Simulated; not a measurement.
# Rb4F4, a composed functional: a self-consistent calculation at fixed positions

Program: an electronic-structure code (development build), plane waves with its own PAW datasets. The cell is a slab in vacuum. It was generated, and needn't be a real material.

## Input

Lengths are in Å, energies in eV and positions fractional. Keys for the starting density, mixing and convergence are left out.

```yaml
crystal:
  lattice:
    - [4.154651, 0.0, 0.0]
    - [2.044062, 3.571841, 0.0]
    - [0.0, 0.0, 22.433755]
  atoms:
    - { symbol: Rb, position: [0.246623, 0.237947, 0.115013] }
    - { symbol: Rb, position: [0.578712, 0.544015, 0.264897] }
    - { symbol: Rb, position: [0.9636, 0.866076, 0.412874] }
    - { symbol: Rb, position: [0.267549, 0.183432, 0.568104] }
    - { symbol: F, position: [0.591164, 0.593996, 0.041665] }
    - { symbol: F, position: [0.933166, 0.926757, 0.189445] }
    - { symbol: F, position: [0.294237, 0.204606, 0.340691] }
    - { symbol: F, position: [0.593052, 0.526612, 0.491567] }
kpoints:
  mp_grid: { grid: [5, 5, 1], shift: [0.5, 0.5, 0.0] }
magnetization:
  spin_polarized: false
scf:
  occupations: { method: fermi_dirac }
  lower_state_search: "off"
hamiltonian:
  pseudopotentials: { kind: paw }
  xc: { exchange: { rpw86: 0.26, rpbe: 0.74 }, correlation: lda }
basis:
  ecutwfc: 420
```

## Result

- Free energy: -16588.8356 eV per cell, -2073.6044 eV per atom (its zero depends on the PAW datasets)
- Energy extrapolated to zero smearing: -16588.7655 eV per cell
- Valence electrons: 64
- k-points at the start of the run: 13
- Spin: not polarised

Electrons near each atom are the smooth valence density's integral over a sphere (radii in Å: Rb 1.40, F 0.96). The spheres may overlap, only waves up to 11 Å⁻¹ are summed, and the values aren't ionic charges.

| Atom | Electrons |
|---|---|
| Rb 1 | 7.46 |
| Rb 2 | 7.47 |
| Rb 3 | 7.47 |
| Rb 4 | 7.45 |
| F 5 | 6.55 |
| F 6 | 6.69 |
| F 7 | 6.69 |
| F 8 | 6.68 |

Long-wave Fourier components of the smooth valence density, as its integral over the cell times exp(-iG·r), in electrons:

| h k l | d, Å | Re | Im |
|---|---|---|---|
| 0 0 1 | 22.434 | -11.0 | -30.2 |
| 0 0 2 | 11.217 | 7.24 | -6.68 |
| 0 0 3 | 7.478 | -5.17 | -3.30 |
| 0 0 4 | 5.608 | 0.79 | -8.10 |
| 0 0 5 | 4.487 | 0.41 | 0.56 |
| 0 0 6 | 3.739 | -0.19 | -6.35 |
| 1 0 0 | 3.606 | -6.23 | -3.35 |
| 1 1 0 | 3.577 | 0.82 | -6.12 |
| 0 1 0 | 3.572 | -2.88 | -3.31 |
| 1 0 1 | 3.560 | 0.08 | 2.79 |
| 1 0 -1 | 3.560 | -0.14 | 4.02 |
| 1 1 1 | 3.532 | 2.53 | -4.64 |
| 1 1 -1 | 3.532 | -1.05 | 1.03 |
| 0 1 1 | 3.527 | -1.27 | 2.17 |

This state isn't known to be the ground state.
